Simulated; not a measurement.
# B2O6Li2Cd2, a composed functional: a self-consistent calculation at fixed positions

Program: an electronic-structure code (development build), plane waves with its own PAW datasets. The cell is strained, with displaced atoms. It was generated, and needn't be a real material.

## Input

Lengths are in Å, energies in eV and positions fractional. Keys for the starting density, mixing and convergence are left out.

```yaml
crystal:
  lattice:
    - [2.006764, 3.776512, 2.668812]
    - [6.241214, -0.075873, 0.066829]
    - [-0.09271, 0.066258, -5.207919]
  atoms:
    - { symbol: B, position: [0.195723, 0.746871, 0.930936] }
    - { symbol: B, position: [0.802418, 0.264866, 0.067204] }
    - { symbol: O, position: [0.376542, 0.818314, 0.86081] }
    - { symbol: O, position: [0.620949, 0.18812, 0.155613] }
    - { symbol: O, position: [0.267551, 0.712364, 0.216766] }
    - { symbol: O, position: [0.729774, 0.302987, 0.774946] }
    - { symbol: Li, position: [0.444248, 0.323485, 0.359931] }
    - { symbol: Li, position: [0.561418, 0.677032, 0.607368] }
    - { symbol: Cd, position: [0.152095, 0.254372, 0.747371] }
    - { symbol: Cd, position: [0.845919, 0.768651, 0.263023] }
    - { symbol: O, position: [0.027824, 0.324776, 0.278429] }
    - { symbol: O, position: [0.963474, 0.685871, 0.717463] }
kpoints:
  mp_grid: { grid: [5, 3, 4], shift: [0.0, 0.5, 0.5] }
magnetization:
  spin_polarized: false
scf:
  occupations: { method: fermi_dirac }
  lower_state_search: "off"
hamiltonian:
  pseudopotentials: { kind: paw }
  xc:
    exchange: { pbe: { weight: 1.0, kappa: 1.121, mu: 0.1459 } }
    correlation: { pbe: { weight: 1.0, beta: 0.0892 } }
basis:
  ecutwfc: 420
```

## Result

- Free energy: -20461.7986 eV per cell, -1705.1499 eV per atom (its zero depends on the PAW datasets)
- Energy extrapolated to zero smearing: -20461.7986 eV per cell
- Valence electrons: 88
- k-points at the start of the run: 30
- Spin: not polarised

Electrons near each atom are the smooth valence density's integral over a sphere (radii in Å: B 1.15, O 0.95, Li 1.40, Cd 1.40). The spheres may overlap, only waves up to 11 Å⁻¹ are summed, and the values aren't ionic charges.

| Atom | Electrons |
|---|---|
| B 1 | 5.96 |
| B 2 | 5.61 |
| O 3 | 5.89 |
| O 4 | 5.86 |
| O 5 | 5.94 |
| O 6 | 5.89 |
| Li 7 | 4.37 |
| Li 8 | 4.32 |
| Cd 9 | 18.91 |
| Cd 10 | 18.90 |
| O 11 | 5.96 |
| O 12 | 5.95 |

Long-wave Fourier components of the smooth valence density, as its integral over the cell times exp(-iG·r), in electrons:

| h k l | d, Å | Re | Im |
|---|---|---|---|
| 0 1 0 | 5.582 | -4.34 | 0.14 |
| 0 0 1 | 4.309 | 4.81 | -0.57 |
| 1 0 -1 | 4.306 | -23.7 | -2.37 |
| 1 1 0 | 4.138 | -13.7 | 1.12 |
| 1 1 -1 | 3.973 | -13.7 | 0.45 |
| 0 1 1 | 3.868 | 23.5 | -2.96 |
| 1 0 0 | 3.833 | 16.1 | 0.37 |
| 0 1 -1 | 3.086 | -14.2 | 1.22 |
| 1 -1 -1 | 3.033 | -5.02 | 0.67 |
| 1 2 0 | 2.976 | -14.0 | 2.61 |
| 0 2 0 | 2.791 | -48.3 | 5.15 |
| 1 2 -1 | 2.702 | 8.99 | -0.62 |
| 1 -1 0 | 2.655 | 4.30 | 0.75 |
| 0 2 1 | 2.635 | -1.28 | 0.64 |

This state isn't known to be the ground state.
